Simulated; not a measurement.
# TmGa3Rh2SnCu, r2SCAN: a self-consistent calculation at fixed positions

Program: an electronic-structure code (development build), plane waves with its own PAW datasets. The cell is a stack of two films. It was generated, and needn't be a real material.

## Input

Lengths are in Å, energies in eV and positions fractional. Keys for the starting density, mixing and convergence are left out.

```yaml
crystal:
  lattice:
    - [4.260135, -0.010737, 0.049619]
    - [0.010737, -4.218349, -0.003951]
    - [0.094307, 0.007509, 8.043568]
  atoms:
    - { symbol: Tm, position: [0.213789, 0.457184, 0.369589], spin: 2.0 }
    - { symbol: Ga, position: [0.757618, 0.012437, 0.375998] }
    - { symbol: Ga, position: [0.730621, 0.501063, 0.110886] }
    - { symbol: Ga, position: [0.330098, 0.953134, 0.134453] }
    - { symbol: Rh, position: [0.00014, 0.637941, 0.839806], spin: 1.0 }
    - { symbol: Rh, position: [0.470317, 0.140904, 0.887921], spin: 1.0 }
    - { symbol: Sn, position: [0.994687, 0.115543, 0.649218] }
    - { symbol: Cu, position: [0.497908, 0.718238, 0.680137], spin: 1.0 }
kpoints:
  mp_grid: { grid: [4, 4, 3], shift: [0.5, 0.0, 0.0] }
magnetization:
  spin_polarized: true
scf:
  occupations: { method: fermi_dirac }
hamiltonian:
  pseudopotentials: { kind: paw }
  xc: r2scan
basis:
  ecutwfc: 500
```

## Result

- Free energy: -49794.4352 eV per cell, -6224.3044 eV per atom (its zero depends on the PAW datasets)
- Energy extrapolated to zero smearing: -49794.3456 eV per cell
- Valence electrons: 129
- k-points at the start of the run: 24
- Spin: collinear
- Total spin moment of the cell: about 1.5 μB

Electrons near each atom are the smooth valence density's integral over a sphere (radii in Å: Tm 1.40, Ga 1.40, Rh 1.40, Sn 1.40, Cu 1.40). The spheres may overlap, only waves up to 11 Å⁻¹ are summed, and the values aren't ionic charges. The spin moments are the program's own, from other spheres that don't overlap.

| Atom | Electrons | Spin moment, μB |
|---|---|---|
| Tm 1 | 20.97 | 1.57 |
| Ga 2 | 12.22 | 0.00 |
| Ga 3 | 12.09 | 0.00 |
| Ga 4 | 12.37 | 0.00 |
| Rh 5 | 16.33 | -0.01 |
| Rh 6 | 16.35 | 0.00 |
| Sn 7 | 12.54 | 0.00 |
| Cu 8 | 18.73 | 0.00 |

Long-wave Fourier components of the smooth valence density, as its integral over the cell times exp(-iG·r), in electrons:

| h k l | d, Å | Re | Im |
|---|---|---|---|
| 0 0 1 | 8.042 | -0.56 | 9.24 |
| 1 0 0 | 4.259 | -7.58 | -8.52 |
| 0 1 0 | 4.218 | -3.35 | 6.52 |
| 0 0 2 | 4.021 | -17.3 | 10.6 |
| 1 0 1 | 3.801 | -13.2 | 1.68 |
| 0 1 -1 | 3.739 | 14.3 | -5.09 |
| 0 1 1 | 3.733 | -10.7 | 6.36 |
| 1 0 -1 | 3.728 | -4.76 | 7.20 |
| 1 1 0 | 3.005 | -13.0 | 0.37 |
| 1 -1 0 | 2.990 | -8.44 | 11.7 |
| 1 0 2 | 2.959 | 9.77 | 15.5 |
| 0 1 -2 | 2.913 | -11.4 | -3.72 |
| 0 1 2 | 2.908 | 16.7 | -20.9 |
| 1 0 -2 | 2.890 | -8.18 | -8.65 |

This state isn't known to be the ground state. An open f shell has many self-consistent states, and a run often ends in a higher one.
